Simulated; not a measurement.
# Pb2Y, HSE06 with spin-orbit coupling: a self-consistent calculation at fixed positions

Program: an electronic-structure code (development build), plane waves with its own PAW datasets. The cell is a known structure type with other elements put in, at an estimated volume. It was generated, and needn't be a real material.

## Input

Lengths are in Å, energies in eV and positions fractional. Keys for the starting density, mixing and convergence are left out.

```yaml
crystal:
  lattice:
    - [5.025574, 0.0, 0.0]
    - [-2.512787, 4.352275, 0.0]
    - [0.0, 0.0, 4.766736]
  atoms:
    - { symbol: Pb, position: [0.3333, 0.6667, 0.5] }
    - { symbol: Pb, position: [0.6666, 0.3333, 0.5] }
    - { symbol: "Y", position: [0.0, 0.0, 0.0] }
kpoints:
  mp_grid: { grid: [3, 3, 2], shift: [0, 0, 0] }
magnetization:
  noncollinear: true
  spin_orbit: true
scf:
  occupations: { method: gaussian, width: 0.0151 }
hamiltonian:
  pseudopotentials: { kind: paw_fr }
  xc: hse06
basis:
  ecutwfc: 420
```

## Result

The hybrid ran on the mesh above. Its free energy and density were then corrected to a 4×4×4 mesh, by adding the change that a PBE run showed between the two meshes.

- Free energy: -27691.7246 eV per cell, -9230.5749 eV per atom (its zero depends on the PAW datasets)
- Valence electrons: 39
- k-points at the start of the run: 8
- Spin: spinor wavefunctions, with every site's spin moment under 0.01 μB

Electrons near each atom are the smooth valence density's integral over a sphere (radii in Å: Pb 1.40, Y 1.40). The spheres may overlap, only waves up to 11 Å⁻¹ are summed, and the values aren't ionic charges.

| Atom | Electrons |
|---|---|
| Pb 1 | 12.15 |
| Pb 2 | 12.15 |
| Y 3 | 8.58 |

Long-wave Fourier components of the smooth valence density, as its integral over the cell times exp(-iG·r), in electrons:

| h k l | d, Å | Re | Im |
|---|---|---|---|
| 0 0 1 | 4.767 | -13.7 | 0.00 |
| 0 1 0 | 4.352 | -3.02 | 0.00 |
| 1 0 0 | 4.352 | -3.03 | 0.00 |
| 1 -1 0 | 4.352 | -3.03 | 0.00 |
| 0 1 1 | 3.214 | 13.5 | 0.00 |
| 0 1 -1 | 3.214 | 13.5 | 0.00 |
| 1 0 1 | 3.214 | 13.5 | 0.00 |
| 1 0 -1 | 3.214 | 13.5 | 0.00 |
| 1 -1 1 | 3.214 | 13.5 | 0.00 |
| 1 -1 -1 | 3.214 | 13.5 | 0.00 |
| 1 1 0 | 2.513 | 16.3 | 0.00 |
| 1 -2 0 | 2.513 | 16.3 | 0.00 |
| 2 -1 0 | 2.513 | 16.3 | 0.01 |
| 0 0 2 | 2.383 | 15.0 | 0.00 |

This state isn't known to be the ground state.
